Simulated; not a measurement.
# Ba3Cd2Sb4, PBE: a self-consistent calculation at fixed positions

Program: an electronic-structure code (development build), plane waves with its own PAW datasets. The cell matches entry 4306710 of the Crystallography Open Database, at 0.981 times its volume per atom.

## Input

Lengths are in Å, energies in eV and positions fractional. Keys for the starting density, mixing and convergence are left out.

```yaml
crystal:
  lattice:
    - [0.0, 4.836841, 0.0]
    - [8.861382, -2.418421, 0.0]
    - [2.886653, 0.0, -7.068595]
  atoms:
    - { symbol: Ba, position: [0.14194, 0.28388, 0.40969] }
    - { symbol: Ba, position: [0.85806, 0.71612, 0.59031] }
    - { symbol: Ba, position: [0.0, 0.0, 0.0] }
    - { symbol: Cd, position: [0.33167, 0.66334, 0.97174] }
    - { symbol: Cd, position: [0.66833, 0.33666, 0.02826] }
    - { symbol: Sb, position: [0.20771, 0.41542, 0.80346] }
    - { symbol: Sb, position: [0.79229, 0.58458, 0.19654] }
    - { symbol: Sb, position: [0.49775, 0.9955, 0.68486] }
    - { symbol: Sb, position: [0.50225, 0.0045, 0.31514] }
kpoints:
  mp_grid: { grid: [4, 3, 3], shift: [0.0, 0.5, 0.5] }
magnetization:
  spin_polarized: false
scf:
  occupations: { method: fermi_dirac }
  lower_state_search: "off"
hamiltonian:
  pseudopotentials: { kind: paw }
  xc: pbe
basis:
  ecutwfc: 420
```

## Result

- Free energy: -60302.5404 eV per cell, -6700.2823 eV per atom (its zero depends on the PAW datasets)
- Energy extrapolated to zero smearing: -60302.5247 eV per cell
- Valence electrons: 130
- k-points at the start of the run: 19
- Spin: not polarised

Electrons near each atom are the smooth valence density's integral over a sphere (radii in Å: Ba 1.40, Cd 1.40, Sb 1.40). The spheres may overlap, only waves up to 11 Å⁻¹ are summed, and the values aren't ionic charges.

| Atom | Electrons |
|---|---|
| Ba 1 | 7.37 |
| Ba 2 | 7.37 |
| Ba 3 | 7.40 |
| Cd 4 | 18.75 |
| Cd 5 | 18.75 |
| Sb 6 | 13.20 |
| Sb 7 | 13.20 |
| Sb 8 | 13.19 |
| Sb 9 | 13.19 |

Long-wave Fourier components of the smooth valence density, as its integral over the cell times exp(-iG·r), in electrons:

| h k l | d, Å | Re | Im |
|---|---|---|---|
| 0 1 0 | 8.204 | -10.9 | 0.00 |
| 0 0 1 | 7.069 | 29.0 | 0.00 |
| 0 1 1 | 6.768 | -27.9 | 0.00 |
| 1 0 0 | 4.639 | -20.0 | 0.00 |
| 1 -1 0 | 4.639 | -20.0 | 0.00 |
| 0 1 -1 | 4.569 | -24.2 | 0.00 |
| 0 2 1 | 4.329 | -18.4 | 0.00 |
| 0 2 0 | 4.102 | 13.7 | 0.00 |
| 1 0 1 | 4.084 | 16.0 | 0.00 |
| 1 -1 -1 | 4.084 | 16.0 | 0.00 |
| 0 1 2 | 3.812 | -4.61 | 0.00 |
| 1 0 -1 | 3.701 | -24.9 | 0.00 |
| 1 -1 1 | 3.701 | -24.9 | 0.00 |
| 1 1 0 | 3.623 | -8.60 | 0.00 |

This state isn't known to be the ground state.
